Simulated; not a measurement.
# S6P2Tl2, a composed functional: a self-consistent calculation at fixed positions

Program: an electronic-structure code (development build), plane waves with its own PAW datasets. The cell is a known structure type with other elements put in, at an estimated volume. It was generated, and needn't be a real material. It carries a charge of +1 e.

## Input

Lengths are in Å, energies in eV and positions fractional. Keys for the starting density, mixing and convergence are left out.

```yaml
crystal:
  lattice:
    - [6.235997, 0.0, 0.0]
    - [-3.042402, 5.454901, 0.0]
    - [-1.922167, -1.95243, 6.558469]
  atoms:
    - { symbol: S, position: [0.0761, 0.3345, 0.1901] }
    - { symbol: S, position: [0.9239, 0.6655, 0.8099] }
    - { symbol: S, position: [0.2883, 0.2543, 0.7368] }
    - { symbol: S, position: [0.7117, 0.7457, 0.2632] }
    - { symbol: S, position: [0.5024, 0.1401, 0.2804] }
    - { symbol: S, position: [0.4976, 0.8599, 0.7196] }
    - { symbol: P, position: [0.4546, 0.4375, 0.3312] }
    - { symbol: P, position: [0.5454, 0.5625, 0.6688] }
    - { symbol: Tl, position: [0.8822, 0.2511, 0.661] }
    - { symbol: Tl, position: [0.1178, 0.7489, 0.339] }
kpoints:
  mp_grid: { grid: [2, 2, 2], shift: [0, 0, 0] }
magnetization:
  spin_polarized: false
scf:
  occupations: { method: gaussian, width: 0.0763 }
hamiltonian:
  pseudopotentials: { kind: paw }
  xc:
    exchange: pbe
    correlation: pbe
    exx: { coeff: 0.288, omega: 0.153 }
total_charge: 1
basis:
  ecutwfc: 420
```

## Result

The hybrid ran on the mesh above. Its free energy and density were then corrected to a 4×4×3 mesh, by adding the change that a PBE run showed between the two meshes.

- Free energy: -29832.4595 eV per cell, -2983.2459 eV per atom (its zero depends on the PAW datasets)
- Valence electrons: 71
- k-points at the start of the run: 8
- Spin: not polarised

Electrons near each atom are the smooth valence density's integral over a sphere (radii in Å: S 1.32, P 1.39, Tl 1.40). The spheres may overlap, only waves up to 11 Å⁻¹ are summed, and the values aren't ionic charges.

| Atom | Electrons |
|---|---|
| S 1 | 5.40 |
| S 2 | 5.40 |
| S 3 | 5.44 |
| S 4 | 5.44 |
| S 5 | 5.40 |
| S 6 | 5.40 |
| P 7 | 5.45 |
| P 8 | 5.45 |
| Tl 9 | 11.26 |
| Tl 10 | 11.26 |

Long-wave Fourier components of the smooth valence density, as the integral over the cell of the density times exp(-iG·r), in electrons:

| h k l | d, Å | Re | Im |
|---|---|---|---|
| 0 0 1 | 6.559 | -14.6 | 0.00 |
| 1 -1 0 | 5.354 | -4.45 | 0.00 |
| 0 1 0 | 5.228 | -5.52 | 0.00 |
| 1 0 0 | 5.055 | 5.27 | 0.00 |
| 1 0 -1 | 5.004 | 8.05 | 0.00 |
| 0 1 -1 | 4.812 | -9.29 | 0.00 |
| 1 -1 -1 | 4.371 | 12.9 | 0.00 |
| 1 -1 1 | 3.954 | -4.42 | 0.00 |
| 0 1 1 | 3.616 | 8.47 | 0.00 |
| 1 0 1 | 3.433 | -7.36 | 0.00 |
| 1 0 -2 | 3.386 | -7.21 | 0.00 |
| 0 0 2 | 3.279 | -24.0 | 0.00 |
| 0 1 -2 | 3.223 | 15.6 | 0.00 |
| 1 1 -1 | 3.151 | -18.4 | 0.00 |

This state isn't known to be the ground state.
